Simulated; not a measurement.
# Se2CrAg, a composed functional: a self-consistent calculation at fixed positions

Program: an electronic-structure code (development build), plane waves with its own PAW datasets. The cell is strained, with displaced atoms. It was generated, and needn't be a real material.

## Input

Lengths are in Å, energies in eV and positions fractional. Keys for the starting density, mixing and convergence are left out.

```yaml
crystal:
  lattice:
    - [3.67873, 0.005641, 0.01228]
    - [-1.83448, 3.181976, -0.016151]
    - [-1.814203, 1.036627, 7.011609]
  atoms:
    - { symbol: Se, position: [0.153563, 0.861148, 0.41751] }
    - { symbol: Cr, position: [0.775502, 0.215839, 0.213334], spin: 3.0 }
    - { symbol: Ag, position: [0.335071, 0.693972, 0.817375] }
    - { symbol: Se, position: [0.907968, 0.951341, 0.969861] }
kpoints:
  mp_grid: { grid: [3, 3, 2], shift: [0, 0, 0] }
magnetization:
  spin_polarized: true
scf:
  occupations: { method: cold, width: 0.0344 }
hamiltonian:
  pseudopotentials: { kind: paw }
  xc: { exchange: pbesol, correlation: pbesol, exx: { coeff: 0.288 } }
basis:
  ecutwfc: 420
```

## Result

The hybrid ran on the mesh above. Its free energy and density were then corrected to a 6×6×3 mesh, by adding the change that a PBEsol run showed between the two meshes.

- Free energy: -21785.1503 eV per cell, -5446.2876 eV per atom (its zero depends on the PAW datasets)
- Valence electrons: 65
- k-points at the start of the run: 10
- Spin: collinear
- Total spin moment of the cell: about 3.1 μB

Electrons near each atom are the smooth valence density's integral over a sphere (radii in Å: Se 1.40, Cr 1.40, Ag 1.40). The spheres may overlap, only waves up to 11 Å⁻¹ are summed, and the values aren't ionic charges. The spin moments are the program's own, from other spheres that don't overlap.

| Atom | Electrons | Spin moment, μB |
|---|---|---|
| Se 1 | 15.07 | -0.28 |
| Cr 2 | 13.17 | 3.31 |
| Ag 3 | 18.65 | -0.03 |
| Se 4 | 15.98 | -0.08 |

Long-wave Fourier components of the smooth valence density, as its integral over the cell times exp(-iG·r), in electrons:

| h k l | d, Å | Re | Im |
|---|---|---|---|
| 0 0 1 | 7.021 | 11.7 | -1.08 |
| 0 0 2 | 3.510 | -1.21 | 20.6 |
| 1 0 0 | 3.155 | 10.7 | -4.76 |
| 0 1 0 | 3.152 | 15.6 | 14.8 |
| 1 -1 -1 | 3.141 | 19.4 | 12.6 |
| 1 -1 0 | 3.053 | -9.13 | 5.82 |
| 1 0 -1 | 3.051 | -12.2 | 20.2 |
| 0 1 1 | 3.043 | -13.5 | -8.68 |
| 0 1 -1 | 2.733 | 17.7 | 5.80 |
| 1 0 1 | 2.732 | 13.6 | 2.35 |
| 1 -1 -2 | 2.712 | 17.8 | -10.7 |
| 1 -1 1 | 2.550 | -3.24 | 19.1 |
| 1 0 -2 | 2.540 | -2.78 | -3.07 |
| 0 1 2 | 2.533 | -6.20 | 12.0 |

This state isn't known to be the ground state.
